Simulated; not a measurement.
# Sn2Co4, PBE: a self-consistent calculation at fixed positions

Program: an electronic-structure code (development build), plane waves with its own PAW datasets. The cell is strained, with displaced atoms. It was generated, and needn't be a real material.

## Input

Lengths are in Å, energies in eV and positions fractional. Keys for the starting density, mixing and convergence are left out.

```yaml
crystal:
  lattice:
    - [4.108931, 0.005508, -0.011345]
    - [-2.049695, 3.677917, 0.038984]
    - [-0.014302, 0.04849, 5.175349]
  atoms:
    - { symbol: Sn, position: [0.318014, 0.655898, 0.257967] }
    - { symbol: Sn, position: [0.679232, 0.304202, 0.734121] }
    - { symbol: Co, position: [0.314036, 0.704084, 0.744912] }
    - { symbol: Co, position: [0.584025, 0.282553, 0.27088] }
    - { symbol: Co, position: [0.01471, 0.036768, 0.003293] }
    - { symbol: Co, position: [0.002297, 0.04132, 0.507671] }
kpoints:
  mp_grid: { grid: [5, 5, 4], shift: [0.0, 0.5, 0.5] }
magnetization:
  spin_polarized: false
scf:
  occupations: { method: fermi_dirac }
  lower_state_search: "off"
hamiltonian:
  pseudopotentials: { kind: paw }
  xc: pbe
basis:
  ecutwfc: 420
```

## Result

- Free energy: -32550.5893 eV per cell, -5425.0982 eV per atom (its zero depends on the PAW datasets)
- Energy extrapolated to zero smearing: -32550.4472 eV per cell
- Valence electrons: 96
- k-points at the start of the run: 50
- Spin: not polarised

Electrons near each atom are the smooth valence density's integral over a sphere (radii in Å: Sn 1.40, Co 1.39). The spheres may overlap, only waves up to 11 Å⁻¹ are summed, and the values aren't ionic charges.

| Atom | Electrons |
|---|---|
| Sn 1 | 12.76 |
| Sn 2 | 12.85 |
| Co 3 | 17.24 |
| Co 4 | 17.30 |
| Co 5 | 16.82 |
| Co 6 | 17.02 |

Long-wave Fourier components of the smooth valence density, as its integral over the cell times exp(-iG·r), in electrons:

| h k l | d, Å | Re | Im |
|---|---|---|---|
| 0 0 1 | 5.175 | -4.18 | 0.51 |
| 0 1 0 | 3.680 | 11.6 | -8.11 |
| 1 0 0 | 3.592 | 2.19 | -7.29 |
| 1 -1 0 | 3.584 | 0.38 | 2.31 |
| 0 1 1 | 3.026 | -8.88 | 3.17 |
| 0 1 -1 | 2.973 | 11.0 | 0.92 |
| 1 -1 -1 | 2.965 | 9.29 | 7.12 |
| 1 0 1 | 2.956 | 5.29 | 4.33 |
| 1 0 -1 | 2.945 | -1.20 | -7.92 |
| 1 -1 1 | 2.927 | -5.54 | -6.63 |
| 0 0 2 | 2.587 | -13.8 | -0.01 |
| 0 1 2 | 2.135 | 30.7 | -6.13 |
| 1 -1 -2 | 2.112 | 35.3 | 6.94 |
| 1 1 0 | 2.109 | 46.7 | 1.90 |

This state isn't known to be the ground state.
